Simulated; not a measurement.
# FeGe4O9, PBE: a self-consistent calculation at fixed positions

Program: an electronic-structure code (development build), plane waves with its own PAW datasets. The cell is a known structure type with other elements put in, then strained and with its atoms displaced. It was generated, and needn't be a real material.

## Input

Lengths are in Å, energies in eV and positions fractional. Keys for the starting density, mixing and convergence are left out.

```yaml
crystal:
  lattice:
    - [3.633497, 5.699987, 0.007328]
    - [3.641915, -5.705375, -0.002965]
    - [5.33327, -0.00773, -4.159899]
  atoms:
    - { symbol: Fe, position: [0.004569, 0.014803, 0.995257] }
    - { symbol: Ge, position: [0.319801, 0.703706, 0.980583] }
    - { symbol: O, position: [0.859974, 0.721388, 0.504015] }
    - { symbol: O, position: [0.291064, 0.143657, 0.47823] }
    - { symbol: Ge, position: [0.610847, 0.197098, 0.324548] }
    - { symbol: Ge, position: [0.799669, 0.384121, 0.706835] }
    - { symbol: O, position: [0.770007, 0.251491, 0.995832] }
    - { symbol: Ge, position: [0.988608, 0.011655, 0.518341] }
    - { symbol: O, position: [0.160419, 0.308521, 0.14958] }
    - { symbol: O, position: [0.683252, 0.848422, 0.847269] }
    - { symbol: O, position: [0.432683, 0.083992, 0.849544] }
    - { symbol: O, position: [0.935781, 0.563164, 0.131722] }
    - { symbol: O, position: [0.488118, 0.851041, 0.643682] }
    - { symbol: O, position: [0.171408, 0.527059, 0.340088] }
kpoints:
  mp_grid: { grid: [4, 4, 4], shift: [0.5, 0.0, 0.5] }
magnetization:
  spin_polarized: false
scf:
  occupations: { method: fermi_dirac }
  lower_state_search: "off"
hamiltonian:
  pseudopotentials: { kind: paw }
  xc: pbe
basis:
  ecutwfc: 420
```

## Result

- Free energy: -26756.3543 eV per cell, -1911.1682 eV per atom (its zero depends on the PAW datasets)
- Energy extrapolated to zero smearing: -26756.0751 eV per cell
- Valence electrons: 126
- k-points at the start of the run: 32
- Spin: not polarised

Electrons near each atom are the smooth valence density's integral over a sphere (radii in Å: Fe 1.40, Ge 1.40, O 0.95). The spheres may overlap, only waves up to 11 Å⁻¹ are summed, and the values aren't ionic charges.

| Atom | Electrons |
|---|---|
| Fe 1 | 14.60 |
| Ge 2 | 16.44 |
| O 3 | 5.71 |
| O 4 | 5.90 |
| Ge 5 | 14.87 |
| Ge 6 | 14.54 |
| O 7 | 5.90 |
| Ge 8 | 15.76 |
| O 9 | 5.81 |
| O 10 | 5.99 |
| O 11 | 5.71 |
| O 12 | 5.82 |
| O 13 | 6.01 |
| O 14 | 5.79 |

Long-wave Fourier components of the smooth valence density, as its integral over the cell times exp(-iG·r), in electrons:

| h k l | d, Å | Re | Im |
|---|---|---|---|
| 0 1 1 | 5.712 | -13.4 | 15.7 |
| 1 -1 0 | 5.703 | -10.3 | -0.28 |
| 1 0 1 | 5.702 | -10.5 | -14.7 |
| 1 0 0 | 4.169 | 14.8 | 7.26 |
| 0 1 0 | 4.168 | 17.1 | -9.36 |
| 0 0 1 | 4.163 | 6.56 | 3.43 |
| 1 1 1 | 3.370 | 35.2 | -2.47 |
| 1 -1 -1 | 3.365 | -6.59 | 14.0 |
| 1 -1 1 | 3.360 | -7.61 | 12.8 |
| 1 -2 -1 | 3.296 | 10.3 | -5.55 |
| 1 1 2 | 3.296 | 6.36 | 0.38 |
| 2 -1 1 | 3.290 | 6.65 | -5.99 |
| 0 2 1 | 2.902 | -21.6 | 2.48 |
| 2 0 1 | 2.900 | -21.4 | 0.85 |

This state isn't known to be the ground state.
